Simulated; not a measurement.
# Pt7Cu, PBE: a self-consistent calculation at fixed positions

Program: an electronic-structure code (development build), plane waves with its own PAW datasets. The cell is disordered. It was generated, and needn't be a real material.

## Input

Lengths are in Å, energies in eV and positions fractional. Keys for the starting density, mixing and convergence are left out.

```yaml
crystal:
  lattice:
    - [5.414454, -0.686082, -0.598195]
    - [1.115162, 4.546362, -0.149428]
    - [0.977404, -0.572207, 5.129411]
  atoms:
    - { symbol: Pt, position: [0.250767, 0.72083, 0.97041] }
    - { symbol: Pt, position: [0.576235, 0.47537, 0.603821] }
    - { symbol: Pt, position: [0.95234, 0.179345, 0.150364] }
    - { symbol: Pt, position: [0.008728, 0.215631, 0.659638] }
    - { symbol: Pt, position: [0.759714, 0.711456, 0.214594] }
    - { symbol: Pt, position: [0.144714, 0.678648, 0.482443] }
    - { symbol: Pt, position: [0.38343, 0.104207, 0.312607] }
    - { symbol: Cu, position: [0.624706, 0.012565, 0.854377] }
kpoints:
  mp_grid: { grid: [4, 4, 4], shift: [0.0, 0.5, 0.5] }
magnetization:
  spin_polarized: false
scf:
  occupations: { method: fermi_dirac }
  lower_state_search: "off"
hamiltonian:
  pseudopotentials: { kind: paw }
  xc: pbe
basis:
  ecutwfc: 420
```

## Result

- Free energy: -94283.7119 eV per cell, -11785.4640 eV per atom (its zero depends on the PAW datasets)
- Energy extrapolated to zero smearing: -94283.5578 eV per cell
- Valence electrons: 145
- k-points at the start of the run: 32
- Spin: not polarised

Electrons near each atom are the smooth valence density's integral over a sphere (radii in Å: Pt 1.40, Cu 1.40). The spheres may overlap, only waves up to 11 Å⁻¹ are summed, and the values aren't ionic charges.

| Atom | Electrons |
|---|---|
| Pt 1 | 17.02 |
| Pt 2 | 17.09 |
| Pt 3 | 17.17 |
| Pt 4 | 17.14 |
| Pt 5 | 17.11 |
| Pt 6 | 17.11 |
| Pt 7 | 17.17 |
| Cu 8 | 18.58 |

Long-wave Fourier components of the smooth valence density, as its integral over the cell times exp(-iG·r), in electrons:

| h k l | d, Å | Re | Im |
|---|---|---|---|
| 1 0 0 | 5.424 | 2.83 | 0.69 |
| 0 0 1 | 5.203 | -3.30 | -4.13 |
| 0 1 0 | 4.626 | 10.9 | 1.73 |
| 1 0 1 | 3.963 | -4.40 | 0.56 |
| 1 1 0 | 3.762 | 5.56 | -3.73 |
| 0 1 -1 | 3.651 | 12.7 | 10.7 |
| 1 0 -1 | 3.576 | 1.39 | 15.7 |
| 1 -1 0 | 3.319 | -11.2 | 10.4 |
| 0 1 1 | 3.291 | 25.4 | 4.00 |
| 1 1 -1 | 3.069 | 3.00 | -13.8 |
| 1 1 1 | 3.029 | -9.17 | 18.9 |
| 1 -1 1 | 2.991 | -28.4 | 7.66 |
| 2 0 0 | 2.712 | 2.57 | -15.7 |
| 1 -1 -1 | 2.638 | 5.30 | 27.6 |

This state isn't known to be the ground state.
